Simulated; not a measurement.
# NdNi5, a composed functional: a self-consistent calculation at fixed positions

Program: an electronic-structure code (development build), plane waves with its own PAW datasets. The cell matches entry 1539222 of the Crystallography Open Database, at 0.990 times its volume per atom.

## Input

Lengths are in Å, energies in eV and positions fractional. Keys for the starting density, mixing and convergence are left out.

```yaml
crystal:
  lattice:
    - [2.454576, 4.25145, 0.0]
    - [-2.454576, 4.25145, 0.0]
    - [0.0, 0.0, 3.943467]
  atoms:
    - { symbol: Nd, position: [0.0, 0.0, 0.0], spin: 3.0 }
    - { symbol: Ni, position: [0.5, 0.5, 0.5], spin: -2.0 }
    - { symbol: Ni, position: [0.5, 0.0, 0.5], spin: 2.0 }
    - { symbol: Ni, position: [0.0, 0.5, 0.5], spin: -2.0 }
    - { symbol: Ni, position: [0.3333, 0.3334, 0.0], spin: 2.0 }
    - { symbol: Ni, position: [0.6666, 0.6667, 0.0], spin: -2.0 }
kpoints:
  mp_grid: { grid: [4, 4, 5], shift: [0, 0, 0] }
magnetization:
  spin_polarized: true
scf:
  occupations: { method: fermi_dirac, width: 0.1027 }
hamiltonian:
  pseudopotentials: { kind: paw }
  xc:
    exchange: pbe
    correlation: pbe
    exx: { coeff: 0.263, omega: 0.176 }
basis:
  ecutwfc: 420
```

## Result

- Free energy: -36523.7510 eV per cell, -6087.2918 eV per atom (its zero depends on the PAW datasets)
- Energy extrapolated to zero smearing: -36523.7297 eV per cell
- Valence electrons: 104
- k-points at the start of the run: 30
- Spin: collinear
- Total spin moment of the cell: about 0.6 μB

Electrons near each atom are the smooth valence density's integral over a sphere (radii in Å: Nd 1.40, Ni 1.38). The spheres may overlap, only waves up to 11 Å⁻¹ are summed, and the values aren't ionic charges. The spin moments are the program's own, from other spheres that don't overlap.

| Atom | Electrons | Spin moment, μB |
|---|---|---|
| Nd 1 | 11.55 | 3.15 |
| Ni 2 | 17.89 | -0.93 |
| Ni 3 | 17.93 | -0.82 |
| Ni 4 | 17.96 | -0.68 |
| Ni 5 | 18.00 | -0.51 |
| Ni 6 | 18.00 | -0.51 |

Long-wave Fourier components of the smooth valence density, as its integral over the cell times exp(-iG·r), in electrons:

| h k l | d, Å | Re | Im |
|---|---|---|---|
| 0 1 0 | 4.252 | -21.9 | 0.00 |
| 1 0 0 | 4.252 | -21.9 | 0.00 |
| 1 1 0 | 4.251 | -22.0 | 0.00 |
| 0 0 1 | 3.943 | -6.38 | 0.00 |
| 0 1 1 | 2.891 | 6.14 | 0.00 |
| 0 1 -1 | 2.891 | 6.13 | 0.00 |
| 1 0 1 | 2.891 | 6.13 | 0.00 |
| 1 0 -1 | 2.891 | 6.12 | 0.00 |
| 1 1 1 | 2.891 | 6.20 | 0.00 |
| 1 1 -1 | 2.891 | 6.20 | 0.00 |
| 1 -1 0 | 2.455 | 16.9 | 0.02 |
| 1 2 0 | 2.455 | 17.0 | -0.01 |
| 2 1 0 | 2.455 | 16.9 | 0.01 |
| 0 2 0 | 2.126 | 25.6 | 0.01 |

This state isn't known to be the ground state. An open f shell has many self-consistent states, and a run often ends in a higher one.
